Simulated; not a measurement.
# Ca2I6Cs2, PBE0: a self-consistent calculation at fixed positions

Program: an electronic-structure code (development build), plane waves with its own PAW datasets. The cell is a known structure type with other elements put in, at an estimated volume. It was generated, and needn't be a real material.

## Input

Lengths are in Å, energies in eV and positions fractional. Keys for the starting density, mixing and convergence are left out.

```yaml
crystal:
  lattice:
    - [0.0, 8.3172, 0.0]
    - [8.3172, 0.0, 0.0]
    - [4.1586, 4.1586, -6.070231]
  atoms:
    - { symbol: Ca, position: [0.0, 0.0, 0.0] }
    - { symbol: Ca, position: [0.5, 0.5, 0.0] }
    - { symbol: I, position: [0.2258, 0.2258, 0.0] }
    - { symbol: I, position: [0.2258, 0.7742, 0.0] }
    - { symbol: I, position: [0.7742, 0.7742, 0.0] }
    - { symbol: I, position: [0.7742, 0.2258, 0.0] }
    - { symbol: I, position: [0.7139, 0.7139, 0.5722] }
    - { symbol: I, position: [0.2861, 0.2861, 0.4278] }
    - { symbol: Cs, position: [0.75, 0.25, 0.5] }
    - { symbol: Cs, position: [0.25, 0.75, 0.5] }
kpoints:
  mp_grid: { grid: [2, 2, 2], shift: [0, 0, 0] }
magnetization:
  spin_polarized: false
scf:
  occupations: { method: fermi_dirac }
hamiltonian:
  pseudopotentials: { kind: paw }
  xc: pbe0
basis:
  ecutwfc: 420
```

## Result

The hybrid ran on the mesh above. Its free energy and density were then corrected to a 3×3×3 mesh, by adding the change that a PBE run showed between the two meshes.

- Free energy: -60099.4305 eV per cell, -6009.9430 eV per atom (its zero depends on the PAW datasets)
- Valence electrons: 140
- k-points at the start of the run: 4
- Spin: not polarised

Electrons near each atom are the smooth valence density's integral over a sphere (radii in Å: Ca 1.40, I 1.40, Cs 1.40). The spheres may overlap, only waves up to 11 Å⁻¹ are summed, and the values aren't ionic charges.

| Atom | Electrons |
|---|---|
| Ca 1 | 8.79 |
| Ca 2 | 8.61 |
| I 3 | 15.23 |
| I 4 | 15.23 |
| I 5 | 15.23 |
| I 6 | 15.23 |
| I 7 | 15.23 |
| I 8 | 15.23 |
| Cs 9 | 6.67 |
| Cs 10 | 6.67 |

Long-wave Fourier components of the smooth valence density, as the integral over the cell of the density times exp(-iG·r), in electrons:

| h k l | d, Å | Re | Im |
|---|---|---|---|
| 0 1 0 | 6.862 | 2.41 | 0.00 |
| 0 1 1 | 6.862 | 2.41 | 0.00 |
| 1 0 0 | 6.862 | 2.41 | 0.00 |
| 1 0 1 | 6.862 | 2.41 | 0.00 |
| 0 0 1 | 6.070 | 36.0 | 0.00 |
| 1 1 1 | 5.881 | 34.1 | 0.00 |
| 1 -1 0 | 5.881 | 34.1 | 0.00 |
| 1 1 0 | 4.224 | 1.93 | 0.00 |
| 1 1 2 | 4.224 | 1.93 | 0.00 |
| 1 -1 1 | 4.224 | 1.93 | 0.00 |
| 1 -1 -1 | 4.224 | 1.93 | 0.00 |
| 0 2 1 | 4.159 | 0.41 | 0.00 |
| 2 0 1 | 4.159 | 0.41 | 0.00 |
| 0 1 2 | 3.639 | 22.2 | 0.00 |

This state isn't known to be the ground state.
